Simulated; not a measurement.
# KBrO3, a composed functional: a self-consistent calculation at fixed positions

Program: an electronic-structure code (development build), plane waves with its own PAW datasets. The cell matches entry 1010596 of the Crystallography Open Database, at 1.020 times its volume per atom.

## Input

Lengths are in Å, energies in eV and positions fractional. Keys for the starting density, mixing and convergence are left out.

```yaml
crystal:
  lattice:
    - [4.43142093, 0.0, 0.0]
    - [0.30912256, 4.42062167, 0.0]
    - [0.30912256, 0.28825875, 4.41122138]
  atoms:
    - { symbol: K, position: [0.0, 0.0, 0.0] }
    - { symbol: Br, position: [0.5, 0.5, 0.5] }
    - { symbol: O, position: [0.58, 0.58, 0.125] }
    - { symbol: O, position: [0.125, 0.58, 0.58] }
    - { symbol: O, position: [0.58, 0.125, 0.58] }
kpoints:
  mp_grid: { grid: [4, 4, 4], shift: [0.0, 0.0, 0.0] }
magnetization:
  spin_polarized: false
scf:
  occupations: { method: gaussian, width: 0.0135 }
  lower_state_search: "off"
hamiltonian:
  pseudopotentials: { kind: paw }
  xc: { exchange: slater, correlation: lyp }
basis:
  ecutwfc: 420
```

## Result

- Free energy: -5771.0816 eV per cell, -1154.2163 eV per atom (its zero depends on the PAW datasets)
- Energy extrapolated to zero smearing: -5771.0816 eV per cell
- Valence electrons: 34
- k-points at the start of the run: 13
- Spin: not polarised

Electrons near each atom are the smooth valence density's integral over a sphere (radii in Å: K 1.40, Br 1.40, O 0.95). The spheres may overlap, only waves up to 11 Å⁻¹ are summed, and the values aren't ionic charges.

| Atom | Electrons |
|---|---|
| K 1 | 7.81 |
| Br 2 | 7.88 |
| O 3 | 5.63 |
| O 4 | 5.63 |
| O 5 | 5.63 |

Long-wave Fourier components of the smooth valence density, as its integral over the cell times exp(-iG·r), in electrons:

| h k l | d, Å | Re | Im |
|---|---|---|---|
| 0 0 1 | 4.411 | -3.09 | 1.40 |
| 1 0 0 | 4.411 | -3.09 | 1.40 |
| 0 1 0 | 4.411 | -3.09 | 1.40 |
| 1 1 0 | 3.226 | 8.07 | 4.90 |
| 0 1 1 | 3.226 | 8.07 | 4.90 |
| 1 0 1 | 3.226 | 8.07 | 4.90 |
| 0 1 -1 | 3.022 | 3.39 | 0.00 |
| 1 0 -1 | 3.022 | 3.39 | 0.00 |
| 1 -1 0 | 3.022 | 3.39 | 0.00 |
| 1 1 1 | 2.731 | -0.10 | -11.9 |
| 1 1 -1 | 2.493 | 11.6 | -6.18 |
| 1 -1 -1 | 2.493 | 11.6 | 6.18 |
| 1 -1 1 | 2.493 | 11.6 | -6.18 |
| 0 0 2 | 2.206 | 8.14 | -9.13 |

This state isn't known to be the ground state.
